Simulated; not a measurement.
# Ti2Br6Cs2, PBE: a self-consistent calculation at fixed positions

Program: an electronic-structure code (development build), plane waves with its own PAW datasets. The cell is a known structure type with other elements put in, at an estimated volume. It was generated, and needn't be a real material.

## Input

Lengths are in Å, energies in eV and positions fractional. Keys for the starting density, mixing and convergence are left out.

```yaml
crystal:
  lattice:
    - [0.0, 5.41437419, 5.41437419]
    - [5.41437419, 0.0, 5.41437419]
    - [5.41437419, 5.41437419, 0.0]
  atoms:
    - { symbol: Ti, position: [0.0, 0.0, 0.0], spin: 2.0 }
    - { symbol: Ti, position: [0.5, 0.5, 0.5], spin: 2.0 }
    - { symbol: Br, position: [0.75, 0.25, 0.25] }
    - { symbol: Br, position: [0.25, 0.75, 0.75] }
    - { symbol: Br, position: [0.25, 0.75, 0.25] }
    - { symbol: Br, position: [0.75, 0.25, 0.75] }
    - { symbol: Br, position: [0.25, 0.25, 0.75] }
    - { symbol: Br, position: [0.75, 0.75, 0.25] }
    - { symbol: Cs, position: [0.25, 0.25, 0.25] }
    - { symbol: Cs, position: [0.75, 0.75, 0.75] }
kpoints:
  mp_grid: { grid: [3, 3, 3], shift: [0.0, 0.0, 0.0] }
magnetization:
  spin_polarized: true
scf:
  occupations: { method: fermi_dirac, width: 0.0991 }
hamiltonian:
  pseudopotentials: { kind: paw }
  xc: pbe
basis:
  ecutwfc: 420
```

## Result

- Free energy: -33053.2556 eV per cell, -3305.3256 eV per atom (its zero depends on the PAW datasets)
- Energy extrapolated to zero smearing: -33053.1316 eV per cell
- Valence electrons: 84
- k-points at the start of the run: 4
- Spin: collinear
- Total spin moment of the cell: about 4.0 μB

Electrons near each atom are the smooth valence density's integral over a sphere (radii in Å: Ti 1.40, Br 1.40, Cs 1.40). The spheres may overlap, only waves up to 11 Å⁻¹ are summed, and the values aren't ionic charges. The spin moments are the program's own, from other spheres that don't overlap.

| Atom | Electrons | Spin moment, μB |
|---|---|---|
| Ti 1 | 10.66 | 1.57 |
| Ti 2 | 10.66 | 1.57 |
| Br 3 | 6.13 | 0.00 |
| Br 4 | 6.13 | 0.00 |
| Br 5 | 6.13 | 0.00 |
| Br 6 | 6.13 | 0.00 |
| Br 7 | 6.13 | 0.00 |
| Br 8 | 6.13 | 0.00 |
| Cs 9 | 6.69 | 0.00 |
| Cs 10 | 6.69 | 0.00 |

Long-wave Fourier components of the smooth valence density, as the integral over the cell of the density times exp(-iG·r), in electrons:

| h k l | d, Å | Re | Im |
|---|---|---|---|
| 0 1 1 | 5.414 | 18.3 | 0.00 |
| 1 0 1 | 5.414 | 18.3 | 0.00 |
| 1 1 0 | 5.414 | 18.3 | 0.00 |
| 1 -1 0 | 3.829 | 17.6 | 0.00 |
| 1 2 1 | 3.829 | 17.6 | 0.00 |
| 2 1 1 | 3.829 | 17.6 | 0.00 |
| 0 1 -1 | 3.829 | 17.6 | 0.00 |
| 1 0 -1 | 3.829 | 17.6 | 0.00 |
| 1 1 2 | 3.829 | 17.6 | 0.00 |
| 0 2 0 | 3.126 | -9.98 | 0.00 |
| 2 0 0 | 3.126 | -9.98 | 0.00 |
| 2 2 2 | 3.126 | -9.98 | 0.00 |
| 0 0 2 | 3.126 | -9.98 | 0.00 |
| 0 2 2 | 2.707 | 32.0 | 0.00 |

This state isn't known to be the ground state.
